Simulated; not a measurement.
# Mg2Fe4O7F, r2SCAN: a self-consistent calculation at fixed positions

Program: an electronic-structure code (development build), plane waves with its own PAW datasets. The cell is a crystal's, with a point defect. It was generated, and needn't be a real material.

## Input

Lengths are in Å, energies in eV and positions fractional. Keys for the starting density, mixing and convergence are left out.

```yaml
crystal:
  lattice:
    - [0.000171, 4.332052, 4.343516]
    - [4.349668, -0.011319, 4.355006]
    - [4.365496, 4.359371, -0.027148]
  atoms:
    - { symbol: Mg, position: [0.003257, 0.971438, 0.011899] }
    - { symbol: Mg, position: [0.255167, 0.288818, 0.231936] }
    - { symbol: Fe, position: [0.609281, 0.605256, 0.652299] }
    - { symbol: Fe, position: [0.12123, 0.577724, 0.65073] }
    - { symbol: Fe, position: [0.648281, 0.616159, 0.090715] }
    - { symbol: Fe, position: [0.660244, 0.112314, 0.583784] }
    - { symbol: O, position: [0.335586, 0.409524, 0.386948] }
    - { symbol: O, position: [0.396485, 0.848529, 0.877126] }
    - { symbol: O, position: [0.356256, 0.373847, 0.876712] }
    - { symbol: O, position: [0.842162, 0.374994, 0.892768] }
    - { symbol: O, position: [0.868648, 0.416921, 0.370414] }
    - { symbol: O, position: [0.886745, 0.86601, 0.907197] }
    - { symbol: O, position: [0.404949, 0.894795, 0.338626] }
    - { symbol: F, position: [0.876478, 0.877826, 0.379866] }
kpoints:
  mp_grid: { grid: [4, 4, 4], shift: [0.5, 0.5, 0.5] }
magnetization:
  spin_polarized: false
scf:
  occupations: { method: fermi_dirac, width: 0.0386 }
  lower_state_search: "off"
hamiltonian:
  pseudopotentials: { kind: paw }
  xc: r2scan
basis:
  ecutwfc: 500
```

## Result

- Free energy: -26579.8283 eV per cell, -1898.5592 eV per atom (its zero depends on the PAW datasets)
- Energy extrapolated to zero smearing: -26579.7663 eV per cell
- Valence electrons: 133
- k-points at the start of the run: 32
- Spin: not polarised

Electrons near each atom are the smooth valence density's integral over a sphere (radii in Å: Mg 1.40, Fe 1.40, O 0.95, F 0.96). The spheres may overlap, only waves up to 11 Å⁻¹ are summed, and the values aren't ionic charges.

| Atom | Electrons |
|---|---|
| Mg 1 | 10.65 |
| Mg 2 | 10.40 |
| Fe 3 | 15.46 |
| Fe 4 | 15.52 |
| Fe 5 | 15.56 |
| Fe 6 | 15.21 |
| O 7 | 5.68 |
| O 8 | 5.64 |
| O 9 | 5.64 |
| O 10 | 5.67 |
| O 11 | 5.60 |
| O 12 | 5.67 |
| O 13 | 5.52 |
| F 14 | 6.79 |

Long-wave Fourier components of the smooth valence density, as its integral over the cell times exp(-iG·r), in electrons:

| h k l | d, Å | Re | Im |
|---|---|---|---|
| 0 0 1 | 5.058 | -5.71 | 10.4 |
| 0 1 0 | 5.034 | -17.8 | 11.4 |
| 1 1 1 | 5.016 | -3.90 | -12.7 |
| 1 0 0 | 5.016 | -7.82 | 14.5 |
| 1 1 0 | 4.363 | -2.54 | 4.46 |
| 0 1 1 | 4.357 | -4.37 | -0.43 |
| 1 0 1 | 4.351 | 0.16 | -2.57 |
| 0 1 -1 | 3.095 | 11.3 | 12.7 |
| 1 0 -1 | 3.088 | 11.8 | 0.50 |
| 1 1 2 | 3.085 | 13.7 | 3.79 |
| 1 2 1 | 3.078 | 13.1 | 3.33 |
| 1 -1 0 | 3.073 | 15.6 | 5.38 |
| 2 1 1 | 3.067 | 15.2 | -3.68 |
| 1 1 -1 | 2.640 | 14.5 | -26.5 |

This state isn't known to be the ground state.
